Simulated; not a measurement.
# H2I4O2, PBE with spin-orbit coupling: a self-consistent calculation at fixed positions

Program: an electronic-structure code (development build), plane waves with its own PAW datasets. The cell is a known structure type with other elements put in, at an estimated volume, with no exact symmetry. It was generated, and needn't be a real material.

## Input

Lengths are in Å, energies in eV and positions fractional. Keys for the starting density, mixing and convergence are left out.

```yaml
crystal:
  lattice:
    - [0.00456031, 3.61325121, 0.00783757]
    - [7.19318065, -1.7975919, -0.01595269]
    - [1.86871674, -0.01227837, -6.74703869]
  atoms:
    - { symbol: H, position: [0.99914, 0.99258, 0.705766] }
    - { symbol: H, position: [0.982318, 0.003239, 0.288816] }
    - { symbol: I, position: [0.173893, 0.266979, 0.932886] }
    - { symbol: I, position: [0.871273, 0.751653, 0.07051] }
    - { symbol: I, position: [0.137327, 0.315325, 0.414466] }
    - { symbol: I, position: [0.819682, 0.697199, 0.579376] }
    - { symbol: O, position: [0.506133, 0.994709, 0.699792] }
    - { symbol: O, position: [0.511355, 0.995218, 0.285416] }
kpoints:
  mp_grid: { grid: [5, 3, 3], shift: [0.0, 0.5, 0.0] }
magnetization:
  noncollinear: true
  spin_orbit: true
scf:
  occupations: { method: fermi_dirac }
hamiltonian:
  pseudopotentials: { kind: paw_fr }
  xc: pbe
basis:
  ecutwfc: 420
```

## Result

- Free energy: -31218.5641 eV per cell, -3902.3205 eV per atom (its zero depends on the PAW datasets)
- Energy extrapolated to zero smearing: -31218.4045 eV per cell
- Valence electrons: 82
- k-points at the start of the run: 23
- Spin: spinor wavefunctions, with every site's spin moment under 0.01 μB

Electrons near each atom are the smooth valence density's integral over a sphere (radii in Å: H 0.66, I 1.40, O 0.95). The spheres may overlap, only waves up to 11 Å⁻¹ are summed, and the values aren't ionic charges.

| Atom | Electrons |
|---|---|
| H 1 | 0.39 |
| H 2 | 0.40 |
| I 3 | 14.86 |
| I 4 | 14.85 |
| I 5 | 14.85 |
| I 6 | 14.84 |
| O 7 | 5.26 |
| O 8 | 5.26 |

Long-wave Fourier components of the smooth valence density, as its integral over the cell times exp(-iG·r), in electrons:

| h k l | d, Å | Re | Im |
|---|---|---|---|
| 0 1 0 | 6.931 | 0.77 | 0.88 |
| 0 0 1 | 6.744 | -2.26 | -0.94 |
| 0 1 1 | 5.651 | 3.08 | -0.89 |
| 0 1 -1 | 4.292 | 4.92 | -0.56 |
| 1 0 0 | 3.499 | 16.6 | 0.37 |
| 1 -1 0 | 3.493 | 22.2 | 1.72 |
| 0 2 1 | 3.486 | -2.10 | 1.11 |
| 0 2 0 | 3.466 | -27.9 | 4.53 |
| 0 1 2 | 3.414 | 20.9 | -2.36 |
| 0 0 2 | 3.372 | 16.5 | -0.62 |
| 1 -1 -1 | 3.197 | 3.43 | -4.77 |
| 1 0 1 | 3.190 | 2.02 | -5.69 |
| 1 0 -1 | 3.028 | 4.51 | -0.84 |
| 1 -1 1 | 3.015 | 9.25 | -1.37 |

A later search on this cell and these settings reached a state 19 meV per atom lower, so the state above isn't the ground state.
